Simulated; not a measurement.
# Hf2Zn2O8H2, r2SCAN: a self-consistent calculation at fixed positions

Program: an electronic-structure code (development build), plane waves with its own PAW datasets. The cell is a known structure type with other elements put in, at an estimated volume. It was generated, and needn't be a real material.

## Input

Lengths are in Å, energies in eV and positions fractional. Keys for the starting density, mixing and convergence are left out.

```yaml
crystal:
  lattice:
    - [4.303768, 0.0, 0.0]
    - [2.151884, -5.171479, 0.0]
    - [0.001933, 0.0, -5.825966]
  atoms:
    - { symbol: Hf, position: [0.77094, 0.38992, 0.6449] }
    - { symbol: Hf, position: [0.16086, 0.61008, 0.1449] }
    - { symbol: Zn, position: [0.4641, 0.0024, 0.8962] }
    - { symbol: Zn, position: [0.4665, 0.9976, 0.3962] }
    - { symbol: O, position: [0.7014, 0.1132, 0.6455] }
    - { symbol: O, position: [0.8146, 0.8868, 0.1455] }
    - { symbol: O, position: [0.0416, 0.3128, 0.4301] }
    - { symbol: O, position: [0.3544, 0.6872, 0.9301] }
    - { symbol: O, position: [0.5753, 0.3174, 0.4285] }
    - { symbol: O, position: [0.8927, 0.6826, 0.9285] }
    - { symbol: O, position: [0.2081, 0.1758, 0.1468] }
    - { symbol: O, position: [0.3839, 0.8242, 0.6468] }
    - { symbol: H, position: [0.035, 0.33, 0.14] }
    - { symbol: H, position: [0.365, 0.67, 0.64] }
kpoints:
  mp_grid: { grid: [5, 4, 3], shift: [0.5, 0.5, 0.5] }
magnetization:
  spin_polarized: false
scf:
  occupations: { method: fermi_dirac }
  lower_state_search: "off"
hamiltonian:
  pseudopotentials: { kind: paw }
  xc: r2scan
basis:
  ecutwfc: 500
```

## Result

- Free energy: -42676.6294 eV per cell, -3048.3307 eV per atom (its zero depends on the PAW datasets)
- Energy extrapolated to zero smearing: -42676.5127 eV per cell
- Valence electrons: 126
- k-points at the start of the run: 30
- Spin: not polarised

Electrons near each atom are the smooth valence density's integral over a sphere (radii in Å: Hf 1.40, Zn 1.40, O 0.95, H 0.66). The spheres may overlap, only waves up to 11 Å⁻¹ are summed, and the values aren't ionic charges.

| Atom | Electrons |
|---|---|
| Hf 1 | 27.05 |
| Hf 2 | 27.05 |
| Zn 3 | 12.45 |
| Zn 4 | 12.45 |
| O 5 | 6.08 |
| O 6 | 6.08 |
| O 7 | 6.19 |
| O 8 | 6.19 |
| O 9 | 6.12 |
| O 10 | 6.12 |
| O 11 | 6.06 |
| O 12 | 6.06 |
| H 13 | 1.32 |
| H 14 | 1.32 |

Long-wave Fourier components of the smooth valence density, as its integral over the cell times exp(-iG·r), in electrons:

| h k l | d, Å | Re | Im |
|---|---|---|---|
| 0 1 0 | 5.171 | -9.73 | 0.00 |
| 1 0 0 | 3.974 | -5.67 | -0.51 |
| 1 1 0 | 3.974 | -5.67 | -0.51 |
| 0 1 1 | 3.868 | 9.31 | 30.2 |
| 0 1 -1 | 3.868 | -9.31 | 30.2 |
| 1 0 1 | 3.283 | -16.8 | -36.0 |
| 1 1 1 | 3.283 | 16.8 | 36.0 |
| 1 0 -1 | 3.282 | 37.3 | -10.6 |
| 1 1 -1 | 3.282 | -37.3 | 10.6 |
| 0 0 2 | 2.913 | 2.29 | -21.6 |
| 1 2 0 | 2.691 | -44.4 | -4.08 |
| 1 -1 0 | 2.691 | -44.4 | -4.08 |
| 0 2 0 | 2.586 | 6.34 | 0.00 |
| 0 1 2 | 2.538 | 3.50 | 24.0 |

This state isn't known to be the ground state.
